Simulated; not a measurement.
# O8Pd2N4Sr2, a composed functional: a self-consistent calculation at fixed positions

Program: an electronic-structure code (development build), plane waves with its own PAW datasets. The cell is a known structure type with other elements put in, then strained and with its atoms displaced. It was generated, and needn't be a real material.

## Input

Lengths are in Å, energies in eV and positions fractional. Keys for the starting density, mixing and convergence are left out.

```yaml
crystal:
  lattice:
    - [-3.937858, 5.399723, 0.076613]
    - [3.866321, 0.023459, 5.507656]
    - [3.928471, 5.392887, -0.022106]
  atoms:
    - { symbol: O, position: [0.908054, 0.083966, 0.396821] }
    - { symbol: O, position: [0.153219, 0.098839, 0.511788] }
    - { symbol: O, position: [0.52534, 0.918592, 0.163724] }
    - { symbol: O, position: [0.409697, 0.932279, 0.894393] }
    - { symbol: Pd, position: [0.232871, 0.49185, 0.255885] }
    - { symbol: "N", position: [0.528037, 0.024956, 0.984814] }
    - { symbol: "N", position: [0.963948, 0.938103, 0.530018] }
    - { symbol: Sr, position: [0.756952, 0.500318, 0.755355] }
    - { symbol: O, position: [0.795712, 0.465632, 0.401701] }
    - { symbol: O, position: [0.677324, 0.468883, 0.127738] }
    - { symbol: O, position: [0.129243, 0.540264, 0.681248] }
    - { symbol: O, position: [0.404542, 0.52437, 0.791347] }
    - { symbol: Sr, position: [0.51668, 0.007066, 0.492663] }
    - { symbol: Pd, position: [0.987951, 0.011267, 0.003888] }
    - { symbol: "N", position: [0.806609, 0.604144, 0.197956] }
    - { symbol: "N", position: [0.221933, 0.422843, 0.782034] }
kpoints:
  mp_grid: { grid: [3, 3, 3], shift: [0.0, 0.0, 0.0] }
magnetization:
  spin_polarized: false
scf:
  occupations: { method: tetrahedron }
  lower_state_search: "off"
hamiltonian:
  pseudopotentials: { kind: paw }
  xc: { exchange: b88, correlation: pbe }
basis:
  ecutwfc: 420
```

## Result

- Free energy: -27173.0215 eV per cell, -1698.3138 eV per atom (its zero depends on the PAW datasets)
- Valence electrons: 124
- k-points at the start of the run: 14
- Spin: not polarised

Electrons near each atom are the smooth valence density's integral over a sphere (radii in Å: O 0.95, Pd 1.40, N 1.02, Sr 1.40). The spheres may overlap, only waves up to 11 Å⁻¹ are summed, and the values aren't ionic charges.

| Atom | Electrons |
|---|---|
| O 1 | 5.87 |
| O 2 | 5.85 |
| O 3 | 6.19 |
| O 4 | 5.95 |
| Pd 5 | 16.93 |
| N 6 | 6.41 |
| N 7 | 5.69 |
| Sr 8 | 8.25 |
| O 9 | 5.85 |
| O 10 | 5.84 |
| O 11 | 5.93 |
| O 12 | 6.06 |
| Sr 13 | 8.10 |
| Pd 14 | 17.04 |
| N 15 | 5.49 |
| N 16 | 6.01 |

Long-wave Fourier components of the smooth valence density, as its integral over the cell times exp(-iG·r), in electrons:

| h k l | d, Å | Re | Im |
|---|---|---|---|
| 1 0 0 | 5.582 | 8.63 | -5.00 |
| 0 1 0 | 5.556 | -1.57 | -1.77 |
| 0 0 1 | 5.548 | 5.91 | -8.55 |
| 0 1 1 | 5.481 | 5.87 | 7.32 |
| 1 -1 0 | 5.460 | 5.44 | 12.4 |
| 1 0 1 | 5.396 | -1.02 | -0.85 |
| 1 -1 -1 | 3.932 | -1.28 | 0.00 |
| 1 1 1 | 3.890 | 12.6 | 0.37 |
| 1 -1 1 | 3.852 | 13.7 | 0.50 |
| 1 0 -1 | 3.248 | -7.89 | 3.56 |
| 1 1 0 | 3.237 | 1.98 | 0.05 |
| 0 1 -1 | 3.219 | 6.80 | 3.04 |
| 2 -1 0 | 3.180 | 58.8 | 1.91 |
| 0 2 1 | 3.180 | 7.66 | 2.02 |

This state isn't known to be the ground state.
